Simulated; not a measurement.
# S4Cu2Al2, PBE: a self-consistent calculation at fixed positions

Program: an electronic-structure code (development build), plane waves with its own PAW datasets. The cell is a known structure type with other elements put in, then strained and with its atoms displaced. It was generated, and needn't be a real material.

## Input

Lengths are in Å, energies in eV and positions fractional. Keys for the starting density, mixing and convergence are left out.

```yaml
crystal:
  lattice:
    - [-0.000468, 5.421627, 0.000256]
    - [5.423515, -0.000468, 0.000886]
    - [2.710663, 2.710331, -5.270072]
  atoms:
    - { symbol: S, position: [0.382022, 0.359456, 0.759616] }
    - { symbol: S, position: [0.59264, 0.143607, 0.258961] }
    - { symbol: S, position: [0.864209, 0.896512, 0.747192] }
    - { symbol: S, position: [0.13065, 0.626634, 0.262244] }
    - { symbol: Cu, position: [0.961287, 0.982054, 0.023502] }
    - { symbol: Cu, position: [0.760017, 0.219011, 0.479007] }
    - { symbol: Al, position: [0.490008, 0.519764, 0.001104] }
    - { symbol: Al, position: [0.243853, 0.717691, 0.530294] }
kpoints:
  mp_grid: { grid: [4, 4, 4], shift: [0.0, 0.0, 0.5] }
magnetization:
  spin_polarized: false
scf:
  occupations: { method: fermi_dirac }
  lower_state_search: "off"
hamiltonian:
  pseudopotentials: { kind: paw }
  xc: pbe
basis:
  ecutwfc: 420
```

## Result

- Free energy: -17939.6422 eV per cell, -2242.4553 eV per atom (its zero depends on the PAW datasets)
- Energy extrapolated to zero smearing: -17939.6422 eV per cell
- Valence electrons: 68
- k-points at the start of the run: 32
- Spin: not polarised

Electrons near each atom are the smooth valence density's integral over a sphere (radii in Å: S 1.32, Cu 1.40, Al 1.40). The spheres may overlap, only waves up to 11 Å⁻¹ are summed, and the values aren't ionic charges.

| Atom | Electrons |
|---|---|
| S 1 | 5.45 |
| S 2 | 5.56 |
| S 3 | 5.53 |
| S 4 | 5.50 |
| Cu 5 | 18.58 |
| Cu 6 | 18.86 |
| Al 7 | 2.36 |
| Al 8 | 2.23 |

Long-wave Fourier components of the smooth valence density, as the integral over the cell of the density times exp(-iG·r), in electrons:

| h k l | d, Å | Re | Im |
|---|---|---|---|
| 0 0 1 | 5.271 | -0.41 | -4.53 |
| 0 1 0 | 4.823 | 18.7 | -14.2 |
| 0 1 1 | 4.822 | 10.3 | 14.9 |
| 1 0 0 | 4.822 | 15.1 | 19.0 |
| 1 0 1 | 4.821 | 15.4 | -13.7 |
| 1 -1 0 | 3.835 | 0.53 | 5.67 |
| 1 1 1 | 3.834 | 0.20 | -1.12 |
| 1 -1 1 | 3.101 | 29.9 | 8.81 |
| 1 1 0 | 3.101 | 29.4 | 18.4 |
| 1 -1 -1 | 3.101 | 30.3 | -12.4 |
| 1 1 2 | 3.100 | 28.5 | -4.63 |
| 0 1 -1 | 2.949 | 12.5 | 17.1 |
| 1 0 -1 | 2.949 | 10.7 | -8.60 |
| 1 0 2 | 2.949 | 12.1 | 13.1 |

This state isn't known to be the ground state.
